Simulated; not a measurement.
# Cl9Li2Tm4, PBE: a self-consistent calculation at fixed positions

Program: an electronic-structure code (development build), plane waves with its own PAW datasets. The cell is a crystal's, with a point defect. It was generated, and needn't be a real material.

## Input

Lengths are in Å, energies in eV and positions fractional. Keys for the starting density, mixing and convergence are left out.

```yaml
crystal:
  lattice:
    - [0.258967, 6.633237, 0.031971]
    - [7.495824, -3.012388, -0.024371]
    - [0.696343, -0.007495, -7.157949]
  atoms:
    - { symbol: Cl, position: [0.271047, 0.42741, 0.697661] }
    - { symbol: Cl, position: [0.708231, 0.549092, 0.317407] }
    - { symbol: Cl, position: [0.157359, 0.450124, 0.184326] }
    - { symbol: Cl, position: [0.528188, 0.807336, 0.915668] }
    - { symbol: Cl, position: [0.723185, 0.200663, 0.578389] }
    - { symbol: Cl, position: [0.469799, 0.189178, 0.082087] }
    - { symbol: Cl, position: [0.28205, 0.813549, 0.419753] }
    - { symbol: Cl, position: [0.059314, 0.003153, 0.747601] }
    - { symbol: Cl, position: [0.939022, 0.011188, 0.248476] }
    - { symbol: Li, position: [0.503623, 0.498385, 0.993792] }
    - { symbol: Li, position: [0.994151, 0.499863, 0.495741] }
    - { symbol: Tm, position: [0.650481, 0.794373, 0.557902] }
    - { symbol: Tm, position: [0.884297, 0.205507, 0.926736] }
    - { symbol: Tm, position: [0.325062, 0.197018, 0.434918] }
    - { symbol: Tm, position: [0.130525, 0.791184, 0.075824] }
kpoints:
  mp_grid: { grid: [3, 3, 3], shift: [0.0, 0.5, 0.0] }
magnetization:
  spin_polarized: false
scf:
  occupations: { method: fermi_dirac }
  lower_state_search: "off"
hamiltonian:
  pseudopotentials: { kind: paw }
  xc: pbe
basis:
  ecutwfc: 420
```

## Result

- Free energy: -61800.1252 eV per cell, -4120.0083 eV per atom (its zero depends on the PAW datasets)
- Energy extrapolated to zero smearing: -61799.3931 eV per cell
- Valence electrons: 161
- k-points at the start of the run: 14
- Spin: not polarised

Electrons near each atom are the smooth valence density's integral over a sphere (radii in Å: Cl 1.28, Li 1.40, Tm 1.40). The spheres may overlap, only waves up to 11 Å⁻¹ are summed, and the values aren't ionic charges.

| Atom | Electrons |
|---|---|
| Cl 1 | 6.25 |
| Cl 2 | 6.24 |
| Cl 3 | 6.26 |
| Cl 4 | 6.26 |
| Cl 5 | 6.27 |
| Cl 6 | 6.26 |
| Cl 7 | 6.29 |
| Cl 8 | 6.28 |
| Cl 9 | 6.28 |
| Li 10 | 2.62 |
| Li 11 | 2.68 |
| Tm 12 | 20.85 |
| Tm 13 | 20.86 |
| Tm 14 | 20.83 |
| Tm 15 | 20.85 |

Long-wave Fourier components of the smooth valence density, as its integral over the cell times exp(-iG·r), in electrons:

| h k l | d, Å | Re | Im |
|---|---|---|---|
| 0 1 0 | 7.571 | 22.6 | -3.11 |
| 0 0 1 | 7.157 | -3.63 | -6.59 |
| 1 0 0 | 6.248 | 6.06 | -7.96 |
| 1 -1 0 | 5.894 | 8.90 | 8.08 |
| 0 1 1 | 5.476 | 5.05 | 3.15 |
| 0 1 -1 | 4.963 | -4.61 | -5.09 |
| 1 0 1 | 4.782 | 12.1 | -4.58 |
| 1 -1 -1 | 4.659 | 0.98 | 0.61 |
| 1 0 -1 | 4.636 | 53.5 | 0.11 |
| 1 -1 1 | 4.448 | -60.8 | 4.07 |
| 1 1 0 | 4.176 | 3.11 | -3.16 |
| 1 -2 0 | 3.868 | 2.04 | -0.39 |
| 0 2 0 | 3.785 | -49.6 | 1.08 |
| 1 1 1 | 3.731 | 61.0 | 7.08 |

This state isn't known to be the ground state.
